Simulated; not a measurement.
# LaFe3Ce2BeN3, PBE: a self-consistent calculation at fixed positions

Program: an electronic-structure code (development build), plane waves with its own PAW datasets. The cell is a stack of two films. It was generated, and needn't be a real material.

## Input

Lengths are in Å, energies in eV and positions fractional. Keys for the starting density, mixing and convergence are left out.

```yaml
crystal:
  lattice:
    - [3.823988, 0.033992, 0.023205]
    - [-0.032659, -3.722885, -0.058236]
    - [0.065798, 0.171871, 10.994263]
  atoms:
    - { symbol: La, position: [0.379667, 0.97069, 0.306654] }
    - { symbol: Fe, position: [0.892858, 0.47562, 0.304806] }
    - { symbol: Fe, position: [0.87522, 0.956574, 0.103007] }
    - { symbol: Fe, position: [0.37981, 0.479451, 0.103173] }
    - { symbol: Ce, position: [0.72814, 0.991689, 0.85784] }
    - { symbol: Ce, position: [0.730854, 0.970463, 0.561432] }
    - { symbol: Be, position: [0.218368, 0.49145, 0.709369] }
    - { symbol: "N", position: [0.722572, 0.485249, 0.714061] }
    - { symbol: "N", position: [0.222295, 0.486246, 0.545747] }
    - { symbol: "N", position: [0.224869, 0.488632, 0.877764] }
kpoints:
  mp_grid: { grid: [5, 5, 2], shift: [0.0, 0.5, 0.0] }
magnetization:
  spin_polarized: false
scf:
  occupations: { method: fermi_dirac }
  lower_state_search: "off"
hamiltonian:
  pseudopotentials: { kind: paw }
  xc: pbe
basis:
  ecutwfc: 420
```

## Result

- Free energy: -34086.9248 eV per cell, -3408.6925 eV per atom (its zero depends on the PAW datasets)
- Energy extrapolated to zero smearing: -34086.6159 eV per cell
- Valence electrons: 100
- k-points at the start of the run: 26
- Spin: not polarised

Electrons near each atom are the smooth valence density's integral over a sphere (radii in Å: La 1.40, Fe 1.40, Ce 1.40, Be 1.31, N 1.02). The spheres may overlap, only waves up to 11 Å⁻¹ are summed, and the values aren't ionic charges.

| Atom | Electrons |
|---|---|
| La 1 | 8.64 |
| Fe 2 | 15.74 |
| Fe 3 | 15.45 |
| Fe 4 | 15.36 |
| Ce 5 | 9.37 |
| Ce 6 | 9.38 |
| Be 7 | 2.67 |
| N 8 | 4.84 |
| N 9 | 4.66 |
| N 10 | 4.62 |

Long-wave Fourier components of the smooth valence density, as its integral over the cell times exp(-iG·r), in electrons:

| h k l | d, Å | Re | Im |
|---|---|---|---|
| 0 0 1 | 10.990 | 10.0 | -18.8 |
| 0 0 2 | 5.495 | -6.26 | -11.4 |
| 1 0 0 | 3.823 | 4.81 | 12.4 |
| 0 1 0 | 3.721 | -7.96 | 1.32 |
| 0 0 3 | 3.663 | -3.65 | -3.69 |
| 1 0 1 | 3.624 | -4.12 | -8.94 |
| 1 0 -1 | 3.598 | -0.14 | 3.55 |
| 0 1 -1 | 3.558 | 2.28 | -4.31 |
| 0 1 1 | 3.492 | 2.71 | 6.52 |
| 1 0 2 | 3.156 | -5.02 | -2.37 |
| 0 1 -2 | 3.127 | 6.19 | 4.50 |
| 1 0 -2 | 3.121 | -3.09 | -10.8 |
| 0 1 2 | 3.038 | 11.1 | -0.87 |
| 0 0 4 | 2.747 | -19.0 | -30.8 |

This state isn't known to be the ground state.
